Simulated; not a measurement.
# CsPtAg5S2, PBE: a self-consistent calculation at fixed positions

Program: an electronic-structure code (development build), plane waves with its own PAW datasets. The cell is a known structure type with other elements put in, at an estimated volume. It was generated, and needn't be a real material.

## Input

Lengths are in Å, energies in eV and positions fractional. Keys for the starting density, mixing and convergence are left out.

```yaml
crystal:
  lattice:
    - [4.118362, 0.0, 0.0]
    - [0.0, 4.118362, 0.0]
    - [0.0, 0.0, 10.792186]
  atoms:
    - { symbol: Cs, position: [0.5, 0.5, 0.5] }
    - { symbol: Pt, position: [0.5, 0.5, 0.0] }
    - { symbol: Ag, position: [0.0, 0.0, 0.0] }
    - { symbol: Ag, position: [0.0, 0.5, 0.1962] }
    - { symbol: Ag, position: [0.5, 0.0, 0.1962] }
    - { symbol: Ag, position: [0.0, 0.5, 0.8038] }
    - { symbol: Ag, position: [0.5, 0.0, 0.8038] }
    - { symbol: S, position: [0.0, 0.0, 0.32073] }
    - { symbol: S, position: [0.0, 0.0, 0.67927] }
kpoints:
  mp_grid: { grid: [5, 5, 2], shift: [0.5, 0.5, 0.5] }
magnetization:
  spin_polarized: false
scf:
  occupations: { method: fermi_dirac, width: 0.0965 }
  lower_state_search: "off"
hamiltonian:
  pseudopotentials: { kind: paw }
  xc: pbe
basis:
  ecutwfc: 420
```

## Result

- Free energy: -57952.1668 eV per cell, -6439.1296 eV per atom (its zero depends on the PAW datasets)
- Energy extrapolated to zero smearing: -57952.1260 eV per cell
- Valence electrons: 134
- k-points at the start of the run: 6
- Spin: not polarised

Electrons near each atom are the smooth valence density's integral over a sphere (radii in Å: Cs 1.40, Pt 1.40, Ag 1.40, S 1.32). The spheres may overlap, only waves up to 11 Å⁻¹ are summed, and the values aren't ionic charges.

| Atom | Electrons |
|---|---|
| Cs 1 | 6.71 |
| Pt 2 | 16.85 |
| Ag 3 | 18.03 |
| Ag 4 | 18.17 |
| Ag 5 | 18.17 |
| Ag 6 | 18.17 |
| Ag 7 | 18.17 |
| S 8 | 5.44 |
| S 9 | 5.44 |

Long-wave Fourier components of the smooth valence density, as its integral over the cell times exp(-iG·r), in electrons:

| h k l | d, Å | Re | Im |
|---|---|---|---|
| 0 0 1 | 10.792 | 46.9 | 0.00 |
| 0 0 2 | 5.396 | -19.4 | 0.00 |
| 0 1 0 | 4.118 | 4.42 | 0.00 |
| 1 0 0 | 4.118 | 4.42 | 0.00 |
| 0 1 1 | 3.848 | 2.72 | 0.00 |
| 0 1 -1 | 3.848 | 2.72 | 0.00 |
| 1 0 1 | 3.848 | 2.72 | 0.00 |
| 1 0 -1 | 3.848 | 2.72 | 0.00 |
| 0 0 3 | 3.597 | -18.6 | 0.00 |
| 0 1 2 | 3.274 | -5.62 | 0.00 |
| 0 1 -2 | 3.274 | -5.62 | 0.00 |
| 1 0 2 | 3.274 | -5.62 | 0.00 |
| 1 0 -2 | 3.274 | -5.62 | 0.00 |
| 1 1 0 | 2.912 | -18.7 | 0.00 |

This state isn't known to be the ground state.
